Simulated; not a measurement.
# O6Co2Ba2, PBE: a self-consistent calculation at fixed positions

Program: an electronic-structure code (development build), plane waves with its own PAW datasets. The cell is strained, with displaced atoms. It was generated, and needn't be a real material.

## Input

Lengths are in Å, energies in eV and positions fractional. Keys for the starting density, mixing and convergence are left out.

```yaml
crystal:
  lattice:
    - [2.63996, 4.6691, 0.162649]
    - [-2.907483, 4.823555, 0.23788]
    - [-0.06333, 0.194664, 4.687338]
  atoms:
    - { symbol: O, position: [0.295349, 0.852775, 0.500525] }
    - { symbol: O, position: [0.847585, 0.851181, 0.493051] }
    - { symbol: O, position: [0.852985, 0.297076, 0.506421] }
    - { symbol: Co, position: [0.002342, 0.998196, 0.24774] }
    - { symbol: Co, position: [0.00564, 0.000239, 0.745277] }
    - { symbol: Ba, position: [0.33683, 0.335284, 0.493787] }
    - { symbol: Ba, position: [0.658926, 0.663182, 0.994284] }
    - { symbol: O, position: [0.706366, 0.151932, 0.99622] }
    - { symbol: O, position: [0.147632, 0.141366, 0.003124] }
    - { symbol: O, position: [0.150512, 0.707229, 0.986619] }
kpoints:
  mp_grid: { grid: [4, 4, 4], shift: [0.0, 0.0, 0.0] }
magnetization:
  spin_polarized: false
scf:
  occupations: { method: fermi_dirac }
  lower_state_search: "off"
hamiltonian:
  pseudopotentials: { kind: paw }
  xc: pbe
basis:
  ecutwfc: 420
```

## Result

- Free energy: -25558.2056 eV per cell, -2555.8206 eV per atom (its zero depends on the PAW datasets)
- Energy extrapolated to zero smearing: -25558.0654 eV per cell
- Valence electrons: 90
- k-points at the start of the run: 36
- Spin: not polarised

Electrons near each atom are the smooth valence density's integral over a sphere (radii in Å: O 0.95, Co 1.39, Ba 1.40). The spheres may overlap, only waves up to 11 Å⁻¹ are summed, and the values aren't ionic charges.

| Atom | Electrons |
|---|---|
| O 1 | 5.74 |
| O 2 | 5.70 |
| O 3 | 5.70 |
| Co 4 | 19.09 |
| Co 5 | 19.18 |
| Ba 6 | 7.39 |
| Ba 7 | 7.39 |
| O 8 | 5.72 |
| O 9 | 5.75 |
| O 10 | 5.71 |

Long-wave Fourier components of the smooth valence density, as its integral over the cell times exp(-iG·r), in electrons:

| h k l | d, Å | Re | Im |
|---|---|---|---|
| 0 1 0 | 4.897 | 33.1 | 0.22 |
| 1 1 0 | 4.729 | 33.8 | -1.09 |
| 0 0 1 | 4.674 | -0.24 | 0.45 |
| 1 0 0 | 4.671 | 32.4 | -0.75 |
| 0 1 1 | 3.494 | -0.19 | 1.06 |
| 1 1 1 | 3.470 | 1.24 | -1.14 |
| 1 0 1 | 3.339 | -0.06 | 0.92 |
| 0 1 -1 | 3.279 | 0.07 | 1.12 |
| 1 0 -1 | 3.270 | -0.41 | 0.50 |
| 1 1 -1 | 3.195 | 0.03 | -1.53 |
| 1 2 0 | 2.806 | 22.5 | -0.72 |
| 1 -1 0 | 2.770 | 22.1 | -0.84 |
| 2 1 0 | 2.678 | 21.4 | -1.41 |
| 1 2 1 | 2.502 | 0.55 | -0.06 |

This state isn't known to be the ground state.
